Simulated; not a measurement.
# Hg5Sr, r2SCAN: a self-consistent calculation at fixed positions

Program: an electronic-structure code (development build), plane waves with its own PAW datasets. The cell is a known structure type with other elements put in, at an estimated volume, with no exact symmetry. It was generated, and needn't be a real material.

## Input

Lengths are in Å, energies in eV and positions fractional. Keys for the starting density, mixing and convergence are left out.

```yaml
crystal:
  lattice:
    - [6.29698871, -0.00401513, 4.509e-05]
    - [-3.1519714, 5.45367382, -0.00106816]
    - [3.507e-05, -0.00093089, 4.85536512]
  atoms:
    - { symbol: Hg, position: [0.308122, 0.680754, 0.037481] }
    - { symbol: Hg, position: [0.664678, 0.310056, 0.993653] }
    - { symbol: Sr, position: [0.995083, 0.952723, 0.011563] }
    - { symbol: Hg, position: [0.52316, 0.017495, 0.501975] }
    - { symbol: Hg, position: [0.521175, 0.510461, 0.519922] }
    - { symbol: Hg, position: [0.990825, 0.496232, 0.461936] }
kpoints:
  mp_grid: { grid: [4, 4, 4], shift: [0.5, 0.5, 0.5] }
magnetization:
  spin_polarized: false
scf:
  occupations: { method: fermi_dirac }
  lower_state_search: "off"
hamiltonian:
  pseudopotentials: { kind: paw }
  xc: r2scan
basis:
  ecutwfc: 500
```

## Result

- Free energy: -72695.1493 eV per cell, -12115.8582 eV per atom (its zero depends on the PAW datasets)
- Energy extrapolated to zero smearing: -72695.0819 eV per cell
- Valence electrons: 110
- k-points at the start of the run: 32
- Spin: not polarised

Electrons near each atom are the smooth valence density's integral over a sphere (radii in Å: Hg 1.40, Sr 1.40). The spheres may overlap, only waves up to 11 Å⁻¹ are summed, and the values aren't ionic charges.

| Atom | Electrons |
|---|---|
| Hg 1 | 18.64 |
| Hg 2 | 18.64 |
| Sr 3 | 7.93 |
| Hg 4 | 18.61 |
| Hg 5 | 18.57 |
| Hg 6 | 18.64 |

Long-wave Fourier components of the smooth valence density, as its integral over the cell times exp(-iG·r), in electrons:

| h k l | d, Å | Re | Im |
|---|---|---|---|
| 1 -1 0 | 5.456 | -32.5 | -4.35 |
| 0 1 0 | 5.452 | -23.8 | 0.65 |
| 1 0 0 | 5.450 | -24.4 | 4.69 |
| 0 0 1 | 4.855 | -9.48 | -5.32 |
| 1 -1 1 | 3.627 | 3.60 | 4.67 |
| 1 -1 -1 | 3.627 | -1.86 | -8.50 |
| 0 1 -1 | 3.627 | 4.47 | -0.67 |
| 1 0 -1 | 3.626 | 11.3 | -0.48 |
| 0 1 1 | 3.625 | 11.5 | 4.51 |
| 1 0 1 | 3.625 | 3.92 | -10.2 |
| 1 -2 0 | 3.150 | 15.8 | -2.67 |
| 2 -1 0 | 3.148 | 16.5 | 1.53 |
| 1 1 0 | 3.146 | 17.5 | 4.20 |
| 2 -2 0 | 2.728 | 34.5 | -3.99 |

This state isn't known to be the ground state.
